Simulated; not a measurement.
# SbBO4, r2SCAN: a self-consistent calculation at fixed positions

Program: an electronic-structure code (development build), plane waves with its own PAW datasets. The cell is a known structure type with other elements put in, at an estimated volume, with no exact symmetry. It was generated, and needn't be a real material.

## Input

Lengths are in Å, energies in eV and positions fractional. Keys for the starting density, mixing and convergence are left out.

```yaml
crystal:
  lattice:
    - [0.01034959, 4.56598114, -0.11628133]
    - [4.62122063, 0.01034959, -0.02132526]
    - [2.33204025, 2.37679818, -3.65340543]
  atoms:
    - { symbol: Sb, position: [0.997992, 0.997033, 0.996149] }
    - { symbol: B, position: [0.745776, 0.249668, 0.491188] }
    - { symbol: O, position: [0.40631, 0.297854, 0.70517] }
    - { symbol: O, position: [0.709313, 0.129285, 0.271458] }
    - { symbol: O, position: [0.888658, 0.982614, 0.705942] }
    - { symbol: O, position: [0.015036, 0.600404, 0.282574] }
kpoints:
  mp_grid: { grid: [5, 5, 5], shift: [0.5, 0.5, 0.5] }
magnetization:
  spin_polarized: false
scf:
  occupations: { method: fermi_dirac }
  lower_state_search: "off"
hamiltonian:
  pseudopotentials: { kind: paw }
  xc: r2scan
basis:
  ecutwfc: 500
```

## Result

- Free energy: -8927.8674 eV per cell, -1487.9779 eV per atom (its zero depends on the PAW datasets)
- Energy extrapolated to zero smearing: -8927.8674 eV per cell
- Valence electrons: 42
- k-points at the start of the run: 63
- Spin: not polarised

Electrons near each atom are the smooth valence density's integral over a sphere (radii in Å: Sb 1.40, B 1.15, O 0.95). The spheres may overlap, only waves up to 11 Å⁻¹ are summed, and the values aren't ionic charges.

| Atom | Electrons |
|---|---|
| Sb 1 | 15.54 |
| B 2 | 4.38 |
| O 3 | 6.06 |
| O 4 | 6.02 |
| O 5 | 5.92 |
| O 6 | 5.98 |

Long-wave Fourier components of the smooth valence density, as its integral over the cell times exp(-iG·r), in electrons:

| h k l | d, Å | Re | Im |
|---|---|---|---|
| 1 0 1 | 3.938 | 13.7 | -5.90 |
| 0 1 1 | 3.899 | 13.0 | 7.09 |
| 0 1 0 | 3.867 | 13.2 | -6.35 |
| 1 0 0 | 3.763 | 13.4 | 6.47 |
| 0 0 1 | 3.581 | 3.98 | -0.07 |
| 1 1 1 | 3.253 | 7.32 | -0.14 |
| 1 -1 0 | 3.240 | 7.43 | -0.60 |
| 1 1 2 | 2.460 | 9.02 | -12.0 |
| 1 -1 1 | 2.438 | 7.67 | 13.2 |
| 1 -1 -1 | 2.368 | 7.04 | -12.3 |
| 1 1 0 | 2.359 | 8.46 | 12.3 |
| 0 2 1 | 2.311 | -2.46 | 0.50 |
| 2 0 1 | 2.281 | -2.31 | 0.48 |
| 1 0 2 | 2.160 | 3.70 | -1.06 |

This state isn't known to be the ground state.
